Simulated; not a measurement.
# Si3O6, a composed functional: a self-consistent calculation at fixed positions

Program: an electronic-structure code (development build), plane waves with its own PAW datasets. The cell matches entry 1535066 of the Crystallography Open Database, at 0.965 times its volume per atom.

## Input

Lengths are in Å, energies in eV and positions fractional. Keys for the starting density, mixing and convergence are left out.

```yaml
crystal:
  lattice:
    - [4.96039392, 0.0, 0.0]
    - [-2.48019696, 4.29582959, 0.0]
    - [0.0, 0.0, 5.49398211]
  atoms:
    - { symbol: Si, position: [0.4602, 0.0, 0.6667] }
    - { symbol: Si, position: [0.0, 0.4602, 0.33337] }
    - { symbol: Si, position: [0.5398, 0.5398, 3.0e-05] }
    - { symbol: O, position: [0.4259, 0.2771, 0.788] }
    - { symbol: O, position: [0.7229, 0.1488, 0.45467] }
    - { symbol: O, position: [0.8512, 0.5741, 0.12133] }
    - { symbol: O, position: [0.2771, 0.4259, 0.212] }
    - { symbol: O, position: [0.1488, 0.7229, 0.54533] }
    - { symbol: O, position: [0.5741, 0.8512, 0.87867] }
kpoints:
  mp_grid: { grid: [4, 4, 4], shift: [0.0, 0.0, 0.5] }
magnetization:
  spin_polarized: false
scf:
  occupations: { method: fermi_dirac }
  lower_state_search: "off"
hamiltonian:
  pseudopotentials: { kind: paw }
  xc: { exchange: pbe, correlation: lda }
basis:
  ecutwfc: 420
```

## Result

- Free energy: -5413.0429 eV per cell, -601.4492 eV per atom (its zero depends on the PAW datasets)
- Energy extrapolated to zero smearing: -5413.0429 eV per cell
- Valence electrons: 48
- k-points at the start of the run: 12
- Spin: not polarised

Electrons near each atom are the smooth valence density's integral over a sphere (radii in Å: Si 1.40, O 0.95). The spheres may overlap, only waves up to 11 Å⁻¹ are summed, and the values aren't ionic charges.

| Atom | Electrons |
|---|---|
| Si 1 | 7.28 |
| Si 2 | 7.28 |
| Si 3 | 7.28 |
| O 4 | 6.02 |
| O 5 | 6.02 |
| O 6 | 6.02 |
| O 7 | 6.02 |
| O 8 | 6.02 |
| O 9 | 6.02 |

Long-wave Fourier components of the smooth valence density, as its integral over the cell times exp(-iG·r), in electrons:

| h k l | d, Å | Re | Im |
|---|---|---|---|
| 0 1 0 | 4.296 | -6.67 | 0.00 |
| 1 0 0 | 4.296 | -6.67 | 0.00 |
| 1 -1 0 | 4.296 | -6.67 | 0.00 |
| 0 1 1 | 3.384 | -6.77 | 11.7 |
| 0 1 -1 | 3.384 | -4.08 | -7.07 |
| 1 0 1 | 3.384 | -4.08 | -7.07 |
| 1 0 -1 | 3.384 | -6.77 | 11.7 |
| 1 -1 1 | 3.384 | 13.5 | 0.00 |
| 1 -1 -1 | 3.384 | 8.16 | 0.00 |
| 1 1 0 | 2.480 | -4.23 | 9.35 |
| 1 -2 0 | 2.480 | -4.23 | 9.35 |
| 2 -1 0 | 2.480 | -4.23 | -9.35 |
| 0 1 2 | 2.314 | 7.75 | 13.4 |
| 0 1 -2 | 2.314 | 1.27 | -2.20 |

This state isn't known to be the ground state.
